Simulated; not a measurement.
# Ti2O6Th, r2SCAN: a self-consistent calculation at fixed positions

Program: an electronic-structure code (development build), plane waves with its own PAW datasets. The cell matches entry 2310475 of the Crystallography Open Database, at 0.983 times its volume per atom.

## Input

Lengths are in Å, energies in eV and positions fractional. Keys for the starting density, mixing and convergence are left out.

```yaml
crystal:
  lattice:
    - [0.0, 3.802563, 0.0]
    - [4.883469, -1.901281, 0.0]
    - [-1.508575, 1.901281, -6.128778]
  atoms:
    - { symbol: Ti, position: [0.822, 0.2495, 0.6055] }
    - { symbol: Ti, position: [0.178, 0.7505, 0.3945] }
    - { symbol: O, position: [0.298, 0.185, 0.589] }
    - { symbol: O, position: [0.702, 0.815, 0.411] }
    - { symbol: Th, position: [0.0, 0.0, 0.0] }
    - { symbol: O, position: [0.974, 0.634, 0.686] }
    - { symbol: O, position: [0.026, 0.366, 0.314] }
    - { symbol: O, position: [0.66, 0.203, 0.883] }
    - { symbol: O, position: [0.34, 0.797, 0.117] }
kpoints:
  mp_grid: { grid: [5, 4, 3], shift: [0.5, 0.0, 0.0] }
magnetization:
  spin_polarized: false
scf:
  occupations: { method: fermi_dirac }
  lower_state_search: "off"
hamiltonian:
  pseudopotentials: { kind: paw }
  xc: r2scan
basis:
  ecutwfc: 500
```

## Result

- Free energy: -21681.3969 eV per cell, -2409.0441 eV per atom (its zero depends on the PAW datasets)
- Energy extrapolated to zero smearing: -21681.3969 eV per cell
- Valence electrons: 72
- k-points at the start of the run: 31
- Spin: not polarised

Electrons near each atom are the smooth valence density's integral over a sphere (radii in Å: Ti 1.40, O 0.95, Th 1.40). The spheres may overlap, only waves up to 11 Å⁻¹ are summed, and the values aren't ionic charges.

| Atom | Electrons |
|---|---|
| Ti 1 | 12.24 |
| Ti 2 | 12.24 |
| O 3 | 5.79 |
| O 4 | 5.79 |
| Th 5 | 8.58 |
| O 6 | 5.82 |
| O 7 | 5.82 |
| O 8 | 5.82 |
| O 9 | 5.82 |

Long-wave Fourier components of the smooth valence density, as its integral over the cell times exp(-iG·r), in electrons:

| h k l | d, Å | Re | Im |
|---|---|---|---|
| 0 0 1 | 6.129 | -13.0 | 0.00 |
| 0 1 0 | 4.742 | 7.41 | 0.00 |
| 0 1 -1 | 4.278 | -7.62 | 0.00 |
| 1 0 0 | 3.475 | 13.3 | 0.00 |
| 1 -1 1 | 3.475 | 13.3 | 0.00 |
| 0 1 1 | 3.380 | 20.0 | 0.00 |
| 1 -1 0 | 3.314 | -16.3 | 0.00 |
| 1 0 1 | 3.314 | -16.3 | 0.00 |
| 0 0 2 | 3.064 | 6.02 | 0.00 |
| 0 1 -2 | 2.910 | 17.2 | 0.00 |
| 1 0 -1 | 2.797 | 3.40 | 0.00 |
| 1 -1 2 | 2.797 | 3.40 | 0.00 |
| 1 0 2 | 2.561 | -4.91 | 0.00 |
| 1 -1 -1 | 2.561 | -4.91 | 0.00 |

This state isn't known to be the ground state.
